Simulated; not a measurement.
# Nd2Pd2W2O6, r2SCAN: a self-consistent calculation at fixed positions

Program: an electronic-structure code (development build), plane waves with its own PAW datasets. The cell is a known structure type with other elements put in, then strained and with its atoms displaced. It was generated, and needn't be a real material.

## Input

Lengths are in Å, energies in eV and positions fractional. Keys for the starting density, mixing and convergence are left out.

```yaml
crystal:
  lattice:
    - [0.074739, 3.780668, -0.061324]
    - [6.02217, -1.765227, 0.115084]
    - [1.65638, 0.146787, -7.112196]
  atoms:
    - { symbol: Nd, position: [0.651269, 0.326111, 0.941045] }
    - { symbol: Nd, position: [0.341353, 0.685161, 0.091269] }
    - { symbol: Pd, position: [0.960299, 0.002852, 0.22087] }
    - { symbol: Pd, position: [0.999313, 0.008977, 0.76703] }
    - { symbol: W, position: [0.372182, 0.744495, 0.560651] }
    - { symbol: W, position: [0.684608, 0.298914, 0.409411] }
    - { symbol: O, position: [0.861583, 0.670792, 0.896348] }
    - { symbol: O, position: [0.104998, 0.349612, 0.130183] }
    - { symbol: O, position: [0.568342, 0.023236, 0.832365] }
    - { symbol: O, position: [0.500913, 0.049367, 0.187897] }
    - { symbol: O, position: [0.169338, 0.315315, 0.722435] }
    - { symbol: O, position: [0.829896, 0.721865, 0.28221] }
kpoints:
  mp_grid: { grid: [5, 3, 3], shift: [0.5, 0.0, 0.0] }
magnetization:
  spin_polarized: false
scf:
  occupations: { method: methfessel_paxton, width: 0.2623 }
hamiltonian:
  pseudopotentials: { kind: paw }
  xc: r2scan
basis:
  ecutwfc: 500
```

## Result

- Free energy: -52850.8412 eV per cell, -4404.2368 eV per atom (its zero depends on the PAW datasets)
- Energy extrapolated to zero smearing: -52850.8330 eV per cell
- Valence electrons: 128
- k-points at the start of the run: 23
- Spin: not polarised

Electrons near each atom are the smooth valence density's integral over a sphere (radii in Å: Nd 1.40, Pd 1.40, W 1.40, O 0.95). The spheres may overlap, only waves up to 11 Å⁻¹ are summed, and the values aren't ionic charges.

| Atom | Electrons |
|---|---|
| Nd 1 | 12.02 |
| Nd 2 | 11.91 |
| Pd 3 | 18.76 |
| Pd 4 | 18.42 |
| W 5 | 11.80 |
| W 6 | 11.84 |
| O 7 | 5.79 |
| O 8 | 5.84 |
| O 9 | 5.93 |
| O 10 | 5.87 |
| O 11 | 5.71 |
| O 12 | 5.92 |

Long-wave Fourier components of the smooth valence density, as its integral over the cell times exp(-iG·r), in electrons:

| h k l | d, Å | Re | Im |
|---|---|---|---|
| 0 0 1 | 7.132 | 15.4 | -4.97 |
| 0 1 0 | 5.918 | 19.9 | -2.07 |
| 0 1 1 | 5.120 | 3.14 | -0.77 |
| 0 1 -1 | 4.143 | -1.71 | -3.82 |
| 1 0 0 | 3.632 | 9.64 | 7.64 |
| 0 0 2 | 3.566 | -19.5 | -1.02 |
| 1 -1 0 | 3.565 | 4.47 | 5.34 |
| 0 1 2 | 3.389 | -20.2 | 2.23 |
| 1 0 1 | 3.371 | 9.86 | 2.57 |
| 1 -1 -1 | 3.232 | 3.23 | -4.58 |
| 1 -1 1 | 3.147 | 3.57 | 1.52 |
| 1 0 -1 | 3.117 | -1.36 | 1.31 |
| 0 2 1 | 2.965 | 7.64 | -1.54 |
| 0 2 0 | 2.959 | -1.04 | 0.77 |

This state isn't known to be the ground state.
